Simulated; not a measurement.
# Pt6Si3, r2SCAN: a self-consistent calculation at fixed positions

Program: an electronic-structure code (development build), plane waves with its own PAW datasets. The cell is a slab in vacuum. It was generated, and needn't be a real material.

## Input

Lengths are in Å, energies in eV and positions fractional. Keys for the starting density, mixing and convergence are left out.

```yaml
crystal:
  lattice:
    - [3.913397, 0.0, 0.0]
    - [1.99381, -3.568527, 0.0]
    - [0.0, 0.0, 25.18337738]
  atoms:
    - { symbol: Pt, position: [0.493387, 0.452962, 0.40227668] }
    - { symbol: Pt, position: [0.14718, 0.063356, 0.52891309] }
    - { symbol: Pt, position: [0.846931, 0.652052, 0.66247577] }
    - { symbol: Pt, position: [0.139178, 0.150997, 0.33752423] }
    - { symbol: Pt, position: [0.838704, 0.751738, 0.46667525] }
    - { symbol: Pt, position: [0.505814, 0.368038, 0.59343656] }
    - { symbol: Si, position: [0.844513, 0.798275, 0.37095722] }
    - { symbol: Si, position: [0.500346, 0.403834, 0.49925478] }
    - { symbol: Si, position: [0.185133, 0.993839, 0.62990665] }
kpoints:
  mp_grid: { grid: [5, 5, 1], shift: [0.5, 0.5, 0.0] }
magnetization:
  spin_polarized: false
scf:
  occupations: { method: gaussian, width: 0.2593 }
  lower_state_search: "off"
hamiltonian:
  pseudopotentials: { kind: paw }
  xc: r2scan
efield:
  axis: 3
  dipole_correction: true
basis:
  ecutwfc: 500
```

## Result

- Free energy: -77141.6319 eV per cell, -8571.2924 eV per atom (its zero depends on the PAW datasets)
- Energy extrapolated to zero smearing: -77141.5701 eV per cell
- Valence electrons: 120
- k-points at the start of the run: 13
- Spin: not polarised

Electrons near each atom are the smooth valence density's integral over a sphere (radii in Å: Pt 1.40, Si 1.40). The spheres may overlap, only waves up to 11 Å⁻¹ are summed, and the values aren't ionic charges.

| Atom | Electrons |
|---|---|
| Pt 1 | 17.29 |
| Pt 2 | 17.32 |
| Pt 3 | 17.01 |
| Pt 4 | 17.03 |
| Pt 5 | 17.34 |
| Pt 6 | 17.25 |
| Si 7 | 4.02 |
| Si 8 | 4.33 |
| Si 9 | 3.84 |

Long-wave Fourier components of the smooth valence density, as the integral over the cell of the density times exp(-iG·r), in electrons:

| h k l | d, Å | Re | Im |
|---|---|---|---|
| 0 0 1 | 25.183 | -92.5 | -0.89 |
| 0 0 2 | 12.592 | 32.3 | 1.27 |
| 0 0 3 | 8.395 | 15.0 | -0.94 |
| 0 0 4 | 6.296 | -22.6 | 0.10 |
| 0 0 5 | 5.037 | 2.02 | 0.74 |
| 0 0 6 | 4.197 | 15.9 | -1.07 |
| 0 0 7 | 3.598 | -13.5 | 0.67 |
| 0 1 0 | 3.568 | -7.95 | -4.49 |
| 0 1 1 | 3.533 | -4.60 | -4.27 |
| 0 1 -1 | 3.533 | 14.9 | 10.2 |
| 1 1 0 | 3.446 | -1.50 | -3.77 |
| 0 1 2 | 3.433 | 7.03 | 5.42 |
| 0 1 -2 | 3.433 | -2.65 | -3.15 |
| 1 0 0 | 3.416 | 4.15 | 1.08 |

This state isn't known to be the ground state.
